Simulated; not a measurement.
# I2O2Br2, PBE: a self-consistent calculation at fixed positions

Program: an electronic-structure code (development build), plane waves with its own PAW datasets. The cell is strained, with displaced atoms. It was generated, and needn't be a real material.

## Input

Lengths are in Å, energies in eV and positions fractional. Keys for the starting density, mixing and convergence are left out.

```yaml
crystal:
  lattice:
    - [4.163276, -0.024741, -0.102441]
    - [-0.022065, 3.6994, -0.095261]
    - [-0.218822, -0.228168, 8.85954]
  atoms:
    - { symbol: I, position: [0.009906, 0.515707, 0.116782] }
    - { symbol: I, position: [0.513059, 0.99611, 0.885666] }
    - { symbol: O, position: [0.97786, 0.973209, 0.982602] }
    - { symbol: O, position: [0.486044, 0.524784, 0.013784] }
    - { symbol: Br, position: [0.001409, 0.015738, 0.35177] }
    - { symbol: Br, position: [0.481898, 0.500824, 0.672694] }
kpoints:
  mp_grid: { grid: [4, 5, 2], shift: [0.5, 0.5, 0.5] }
magnetization:
  spin_polarized: false
scf:
  occupations: { method: fermi_dirac }
  lower_state_search: "off"
hamiltonian:
  pseudopotentials: { kind: paw }
  xc: pbe
basis:
  ecutwfc: 420
```

## Result

- Free energy: -21717.7187 eV per cell, -3619.6198 eV per atom (its zero depends on the PAW datasets)
- Energy extrapolated to zero smearing: -21717.6819 eV per cell
- Valence electrons: 60
- k-points at the start of the run: 20
- Spin: not polarised

Electrons near each atom are the smooth valence density's integral over a sphere (radii in Å: I 1.40, O 0.95, Br 1.40). The spheres may overlap, only waves up to 11 Å⁻¹ are summed, and the values aren't ionic charges.

| Atom | Electrons |
|---|---|
| I 1 | 15.09 |
| I 2 | 15.20 |
| O 3 | 5.67 |
| O 4 | 5.66 |
| Br 5 | 6.04 |
| Br 6 | 6.12 |

Long-wave Fourier components of the smooth valence density, as its integral over the cell times exp(-iG·r), in electrons:

| h k l | d, Å | Re | Im |
|---|---|---|---|
| 0 0 1 | 8.842 | 28.2 | 0.43 |
| 0 0 2 | 4.421 | 9.23 | 0.83 |
| 1 0 0 | 4.159 | 0.02 | -0.04 |
| 1 0 -1 | 3.838 | 0.21 | 22.2 |
| 0 1 0 | 3.696 | 0.00 | 2.63 |
| 1 0 1 | 3.693 | -1.54 | -20.2 |
| 0 1 -1 | 3.474 | -0.59 | -6.96 |
| 0 1 1 | 3.348 | -0.10 | 12.2 |
| 1 0 -2 | 3.107 | 2.36 | 13.7 |
| 1 0 2 | 2.957 | -1.42 | -12.5 |
| 0 0 3 | 2.947 | 2.45 | -0.75 |
| 0 1 -2 | 2.911 | 0.03 | -24.2 |
| 1 -1 0 | 2.782 | -5.62 | 2.05 |
| 0 1 2 | 2.766 | 1.80 | 25.9 |

This state isn't known to be the ground state.
